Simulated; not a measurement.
# Mo2Pt4, r2SCAN: a self-consistent calculation at fixed positions

Program: an electronic-structure code (development build), plane waves with its own PAW datasets. The cell is a known structure type with other elements put in, then strained and with its atoms displaced. It was generated, and needn't be a real material.

## Input

Lengths are in Å, energies in eV and positions fractional. Keys for the starting density, mixing and convergence are left out.

```yaml
crystal:
  lattice:
    - [0.041662, 4.815143, 0.092108]
    - [3.932091, -2.370989, -0.064608]
    - [0.020949, -0.091319, -4.55905]
  atoms:
    - { symbol: Mo, position: [0.216176, 0.975599, 0.788675] }
    - { symbol: Mo, position: [0.781675, 0.016079, 0.266845] }
    - { symbol: Pt, position: [0.865138, 0.301267, 0.734476] }
    - { symbol: Pt, position: [0.113001, 0.633047, 0.277109] }
    - { symbol: Pt, position: [0.445312, 0.330138, 0.247387] }
    - { symbol: Pt, position: [0.567576, 0.682575, 0.753226] }
kpoints:
  mp_grid: { grid: [4, 5, 4], shift: [0.0, 0.5, 0.5] }
magnetization:
  spin_polarized: false
scf:
  occupations: { method: fermi_dirac, width: 0.1098 }
  lower_state_search: "off"
hamiltonian:
  pseudopotentials: { kind: paw }
  xc: r2scan
basis:
  ecutwfc: 500
```

## Result

- Free energy: -60082.3825 eV per cell, -10013.7304 eV per atom (its zero depends on the PAW datasets)
- Energy extrapolated to zero smearing: -60082.3046 eV per cell
- Valence electrons: 100
- k-points at the start of the run: 40
- Spin: not polarised

Electrons near each atom are the smooth valence density's integral over a sphere (radii in Å: Mo 1.40, Pt 1.40). The spheres may overlap, only waves up to 11 Å⁻¹ are summed, and the values aren't ionic charges.

| Atom | Electrons |
|---|---|
| Mo 1 | 12.82 |
| Mo 2 | 13.02 |
| Pt 3 | 17.59 |
| Pt 4 | 17.50 |
| Pt 5 | 17.42 |
| Pt 6 | 17.48 |

Long-wave Fourier components of the smooth valence density, as its integral over the cell times exp(-iG·r), in electrons:

| h k l | d, Å | Re | Im |
|---|---|---|---|
| 0 0 1 | 4.556 | -1.85 | -0.12 |
| 1 0 0 | 4.144 | -1.82 | 2.39 |
| 1 -1 0 | 4.077 | -4.04 | 3.55 |
| 0 1 0 | 3.952 | -5.76 | -1.78 |
| 1 0 -1 | 3.110 | 6.39 | -1.68 |
| 1 -1 -1 | 3.098 | 8.26 | -3.32 |
| 1 0 1 | 3.023 | -10.8 | -2.80 |
| 0 1 1 | 3.000 | -0.77 | 4.36 |
| 1 -1 1 | 2.982 | -1.81 | -2.43 |
| 0 1 -1 | 2.971 | 5.51 | -4.23 |
| 2 -1 0 | 2.406 | -41.9 | 1.83 |
| 1 1 0 | 2.329 | 8.71 | 1.13 |
| 1 -2 0 | 2.294 | 7.43 | -1.20 |
| 0 0 2 | 2.278 | -40.7 | 4.77 |

This state isn't known to be the ground state.
